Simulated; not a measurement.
# Ru3Zr3Si3, r2SCAN: a self-consistent calculation at fixed positions

Program: an electronic-structure code (development build), plane waves with its own PAW datasets. The cell is a slab in vacuum. It was generated, and needn't be a real material.

## Input

Lengths are in Å, energies in eV and positions fractional. Keys for the starting density, mixing and convergence are left out.

```yaml
crystal:
  lattice:
    - [3.57834, 0.0, 0.0]
    - [-0.036707, 6.733584, 0.0]
    - [0.0, 0.0, 12.974091]
  atoms:
    - { symbol: Ru, position: [0.1404, 0.533285, 0.261244] }
    - { symbol: Ru, position: [0.996665, 0.167756, 0.40089] }
    - { symbol: Ru, position: [0.926874, 0.03112, 0.057548] }
    - { symbol: Zr, position: [0.508986, 0.745854, 0.137521] }
    - { symbol: Zr, position: [0.451322, 0.848425, 0.404589] }
    - { symbol: Zr, position: [0.549428, 0.195298, 0.205444] }
    - { symbol: Si, position: [0.53243, 0.391939, 0.410062] }
    - { symbol: Si, position: [0.944654, 0.389214, 0.09156] }
    - { symbol: Si, position: [0.947701, 0.947116, 0.244739] }
kpoints:
  mp_grid: { grid: [5, 3, 1], shift: [0.5, 0.0, 0.0] }
magnetization:
  spin_polarized: false
scf:
  occupations: { method: gaussian, width: 0.2622 }
  lower_state_search: "off"
hamiltonian:
  pseudopotentials: { kind: paw }
  xc: r2scan
basis:
  ecutwfc: 500
```

## Result

- Free energy: -32171.7150 eV per cell, -3574.6350 eV per atom (its zero depends on the PAW datasets)
- Energy extrapolated to zero smearing: -32171.5812 eV per cell
- Valence electrons: 96
- k-points at the start of the run: 8
- Spin: not polarised

Electrons near each atom are the smooth valence density's integral over a sphere (radii in Å: Ru 1.40, Zr 1.40, Si 1.40). The spheres may overlap, only waves up to 11 Å⁻¹ are summed, and the values aren't ionic charges.

| Atom | Electrons |
|---|---|
| Ru 1 | 15.19 |
| Ru 2 | 15.33 |
| Ru 3 | 15.19 |
| Zr 4 | 10.22 |
| Zr 5 | 9.86 |
| Zr 6 | 10.47 |
| Si 7 | 3.49 |
| Si 8 | 3.46 |
| Si 9 | 4.08 |

Long-wave Fourier components of the smooth valence density, as its integral over the cell times exp(-iG·r), in electrons:

| h k l | d, Å | Re | Im |
|---|---|---|---|
| 0 0 1 | 12.974 | 2.09 | -64.1 |
| 0 1 0 | 6.734 | 14.3 | -6.61 |
| 0 0 2 | 6.487 | -6.11 | -0.15 |
| 0 1 1 | 5.977 | 1.22 | 2.66 |
| 0 1 -1 | 5.977 | 7.45 | 6.34 |
| 0 1 2 | 4.672 | 25.5 | -3.30 |
| 0 1 -2 | 4.672 | 13.2 | -1.19 |
| 0 0 3 | 4.325 | 0.42 | -19.6 |
| 0 1 3 | 3.639 | 1.31 | -27.4 |
| 0 1 -3 | 3.639 | 5.89 | 21.2 |
| 1 0 0 | 3.578 | 9.21 | -1.45 |
| 1 0 1 | 3.450 | -3.15 | 4.59 |
| 1 0 -1 | 3.450 | 5.54 | 10.5 |
| 0 2 0 | 3.367 | 1.99 | -12.2 |

This state isn't known to be the ground state.
